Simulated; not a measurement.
# Dy2Te2, PBE: a self-consistent calculation at fixed positions

Program: an electronic-structure code (development build), plane waves with its own PAW datasets. The cell is strained, with displaced atoms. It was generated, and needn't be a real material.

## Input

Lengths are in Å, energies in eV and positions fractional. Keys for the starting density, mixing and convergence are left out.

```yaml
crystal:
  lattice:
    - [-3.095914, 0.034273, 3.138363]
    - [3.048972, 0.015589, 3.091422]
    - [-0.018685, 5.915421, 0.049862]
  atoms:
    - { symbol: Dy, position: [0.00839, 0.026, 0.955322], spin: 5.0 }
    - { symbol: Dy, position: [0.584274, 0.421511, 0.515701], spin: -5.0 }
    - { symbol: Te, position: [0.004323, 0.007154, 0.484664], spin: 0.0 }
    - { symbol: Te, position: [0.49056, 0.484392, 0.014222], spin: 0.0 }
kpoints:
  mp_grid: { grid: [4, 4, 3], shift: [0.0, 0.0, 0.5] }
magnetization:
  spin_polarized: true
scf:
  occupations: { method: fermi_dirac }
hamiltonian:
  pseudopotentials: { kind: paw }
  xc: pbe
basis:
  ecutwfc: 420
```

## Result

- Free energy: -35175.3782 eV per cell, -8793.8445 eV per atom (its zero depends on the PAW datasets)
- Energy extrapolated to zero smearing: -35175.2473 eV per cell
- Valence electrons: 72
- k-points at the start of the run: 26
- Spin: collinear
- Total spin moment of the cell: about 0.0 μB

Electrons near each atom are the smooth valence density's integral over a sphere (radii in Å: Dy 1.40, Te 1.40). The spheres may overlap, only waves up to 11 Å⁻¹ are summed, and the values aren't ionic charges. The spin moments are the program's own, from other spheres that don't overlap.

| Atom | Electrons | Spin moment, μB |
|---|---|---|
| Dy 1 | 17.92 | 4.47 |
| Dy 2 | 18.01 | -4.45 |
| Te 3 | 14.44 | 0.00 |
| Te 4 | 14.32 | -0.01 |

Long-wave Fourier components of the smooth valence density, as its integral over the cell times exp(-iG·r), in electrons:

| h k l | d, Å | Re | Im |
|---|---|---|---|
| 0 0 1 | 5.915 | -0.58 | 3.98 |
| 1 0 0 | 4.408 | 2.14 | 6.06 |
| 0 1 0 | 4.341 | 1.69 | -11.7 |
| 1 0 1 | 3.561 | 3.49 | -5.54 |
| 0 1 1 | 3.512 | 5.39 | 6.40 |
| 1 0 -1 | 3.508 | 4.69 | -10.7 |
| 0 1 -1 | 3.488 | 3.08 | 1.31 |
| 1 1 0 | 3.114 | 45.0 | -2.44 |
| 1 -1 0 | 3.072 | 38.6 | -9.72 |
| 0 0 2 | 2.957 | 41.0 | 4.33 |
| 1 1 1 | 2.774 | -0.01 | 2.77 |
| 1 1 -1 | 2.737 | -1.61 | -2.83 |
| 1 -1 1 | 2.733 | 5.78 | 13.0 |
| 1 -1 -1 | 2.720 | 4.54 | 8.45 |

This state isn't known to be the ground state. An open f shell has many self-consistent states, and a run often ends in a higher one.
